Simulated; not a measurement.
# Ba4Y4Ag4Te12, a composed functional: a self-consistent calculation at fixed positions

Program: an electronic-structure code (development build), plane waves with its own PAW datasets. The cell is a slab in vacuum. It was generated, and needn't be a real material.

## Input

Lengths are in Å, energies in eV and positions fractional. Keys for the starting density, mixing and convergence are left out.

```yaml
crystal:
  lattice:
    - [4.477568, 0.0, 0.0]
    - [0.003748, -11.506359, 0.0]
    - [0.0, 0.0, 30.04105394]
  atoms:
    - { symbol: Ba, position: [0.801244, 0.75147, 0.28294613] }
    - { symbol: Ba, position: [0.311904, 0.719992, 0.5285421] }
    - { symbol: Ba, position: [0.314668, 0.246762, 0.28718077] }
    - { symbol: Ba, position: [0.814334, 0.221848, 0.53260533] }
    - { symbol: "Y", position: [0.301871, 0.981925, 0.40573226] }
    - { symbol: "Y", position: [0.827452, 0.959666, 0.65297418] }
    - { symbol: "Y", position: [0.308872, 0.486492, 0.40521421] }
    - { symbol: "Y", position: [0.829595, 0.453606, 0.65241252] }
    - { symbol: Ag, position: [0.815388, 0.72899, 0.4246259] }
    - { symbol: Ag, position: [0.319534, 0.705472, 0.66758498] }
    - { symbol: Ag, position: [0.825169, 0.236968, 0.39081155] }
    - { symbol: Ag, position: [0.309358, 0.213841, 0.63665391] }
    - { symbol: Te, position: [0.802066, 0.925951, 0.4746863] }
    - { symbol: Te, position: [0.325434, 0.899127, 0.71686486] }
    - { symbol: Te, position: [0.809774, 0.443837, 0.33947173] }
    - { symbol: Te, position: [0.323641, 0.420128, 0.58361305] }
    - { symbol: Te, position: [0.802749, 0.037645, 0.33916259] }
    - { symbol: Te, position: [0.32137, 0.014296, 0.5837439] }
    - { symbol: Te, position: [0.819449, 0.523214, 0.4736747] }
    - { symbol: Te, position: [0.315481, 0.499015, 0.71705387] }
    - { symbol: Te, position: [0.308487, 0.737151, 0.36785697] }
    - { symbol: Te, position: [0.816138, 0.707527, 0.61280175] }
    - { symbol: Te, position: [0.303024, 0.232501, 0.44703795] }
    - { symbol: Te, position: [0.815243, 0.201034, 0.68976823] }
kpoints:
  mp_grid: { grid: [4, 2, 1], shift: [0.0, 0.5, 0.0] }
magnetization:
  spin_polarized: false
scf:
  occupations: { method: fermi_dirac }
  lower_state_search: "off"
hamiltonian:
  pseudopotentials: { kind: paw }
  xc:
    exchange: { pbe: { weight: 1.0, kappa: 1.202, mu: 0.1941 } }
    correlation: pbesol
efield:
  axis: 3
  dipole_correction: true
basis:
  ecutwfc: 420
```

## Result

- Free energy: -153158.3468 eV per cell, -6381.5978 eV per atom (its zero depends on the PAW datasets)
- Energy extrapolated to zero smearing: -153158.1469 eV per cell
- Valence electrons: 352
- k-points at the start of the run: 4
- Spin: not polarised

Electrons near each atom are the smooth valence density's integral over a sphere (radii in Å: Ba 1.40, Y 1.40, Ag 1.40, Te 1.40). The spheres may overlap, only waves up to 11 Å⁻¹ are summed, and the values aren't ionic charges.

| Atom | Electrons |
|---|---|
| Ba 1 | 7.32 |
| Ba 2 | 7.36 |
| Ba 3 | 7.33 |
| Ba 4 | 7.35 |
| Y 5 | 8.79 |
| Y 6 | 8.81 |
| Y 7 | 8.81 |
| Y 8 | 8.82 |
| Ag 9 | 18.12 |
| Ag 10 | 18.10 |
| Ag 11 | 18.09 |
| Ag 12 | 18.10 |
| Te 13 | 14.21 |
| Te 14 | 14.14 |
| Te 15 | 14.23 |
| Te 16 | 14.22 |
| Te 17 | 14.23 |
| Te 18 | 14.20 |
| Te 19 | 14.21 |
| Te 20 | 14.12 |
| Te 21 | 14.27 |
| Te 22 | 14.25 |
| Te 23 | 14.24 |
| Te 24 | 14.16 |

Long-wave Fourier components of the smooth valence density, as its integral over the cell times exp(-iG·r), in electrons:

| h k l | d, Å | Re | Im |
|---|---|---|---|
| 0 0 1 | 30.041 | -233 | 23.6 |
| 0 0 2 | 15.021 | 8.44 | -2.84 |
| 0 1 0 | 11.506 | -2.67 | 0.29 |
| 0 1 1 | 10.745 | -2.93 | -0.45 |
| 0 1 -1 | 10.745 | 6.16 | 2.13 |
| 0 0 3 | 10.014 | 106 | -43.0 |
| 0 1 2 | 9.134 | -0.04 | -0.08 |
| 0 1 -2 | 9.134 | -0.08 | 0.49 |
| 0 1 3 | 7.554 | 8.96 | -3.85 |
| 0 1 -3 | 7.554 | -8.91 | -9.14 |
| 0 0 4 | 7.510 | -67.7 | 58.3 |
| 0 1 4 | 6.289 | -11.7 | 7.84 |
| 0 1 -4 | 6.289 | 10.6 | 12.8 |
| 0 0 5 | 6.008 | 1.38 | -29.8 |

This state isn't known to be the ground state.
